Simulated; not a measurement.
# S, PBE: a self-consistent calculation at fixed positions

Program: an electronic-structure code (development build), plane waves with its own PAW datasets. The system is an isolated atom, molecule or cluster in a periodic box.

## Input

Lengths are in Å, energies in eV and positions fractional. Keys for the starting density, mixing and convergence are left out.

```yaml
crystal:
  lattice:
    - [5.290772, 0.0, 0.0]
    - [0.0, 6.426004, 0.0]
    - [0.0, 0.0, 8.859679]
  atoms:
    - { symbol: S, position: [0.934597, 0.895403, 0.431083] }
kpoints:
  mp_grid: { grid: [1, 1, 1], shift: [0.0, 0.0, 0.0] }
magnetization:
  spin_polarized: false
scf:
  occupations: { method: fermi_dirac }
  lower_state_search: "off"
hamiltonian:
  pseudopotentials: { kind: paw }
  xc: pbe
basis:
  ecutwfc: 420
```

## Result

- Free energy: -898.2547 eV per cell, -898.2547 eV per atom (its zero depends on the PAW datasets)
- Energy extrapolated to zero smearing: -898.0643 eV per cell
- Valence electrons: 6
- k-points at the start of the run: 1
- Spin: not polarised

Electrons near each atom are the smooth valence density's integral over a sphere (radii in Å: S 1.32). The spheres may overlap, only waves up to 11 Å⁻¹ are summed, and the values aren't ionic charges.

| Atom | Electrons |
|---|---|
| S 1 | 4.71 |

Long-wave Fourier components of the smooth valence density, as its integral over the cell times exp(-iG·r), in electrons:

| h k l | d, Å | Re | Im |
|---|---|---|---|
| 0 0 1 | 8.860 | -4.89 | -2.26 |
| 0 1 0 | 6.426 | 3.89 | 3.00 |
| 1 0 0 | 5.291 | 4.14 | 1.80 |
| 0 1 1 | 5.202 | -2.05 | -3.92 |
| 0 1 -1 | 5.202 | -4.32 | -0.98 |
| 1 0 1 | 4.543 | -2.71 | -3.04 |
| 1 0 -1 | 4.543 | -4.07 | 0.09 |
| 0 0 2 | 4.430 | 2.55 | 3.00 |
| 1 1 0 | 4.085 | 1.79 | 3.27 |
| 1 -1 0 | 4.085 | 3.61 | -0.91 |
| 1 1 1 | 3.709 | -0.23 | -3.36 |
| 1 1 -1 | 3.709 | -2.71 | -2.00 |
| 1 -1 1 | 3.709 | -3.31 | -0.62 |
| 1 -1 -1 | 3.709 | -2.62 | 2.11 |

This state isn't known to be the ground state.
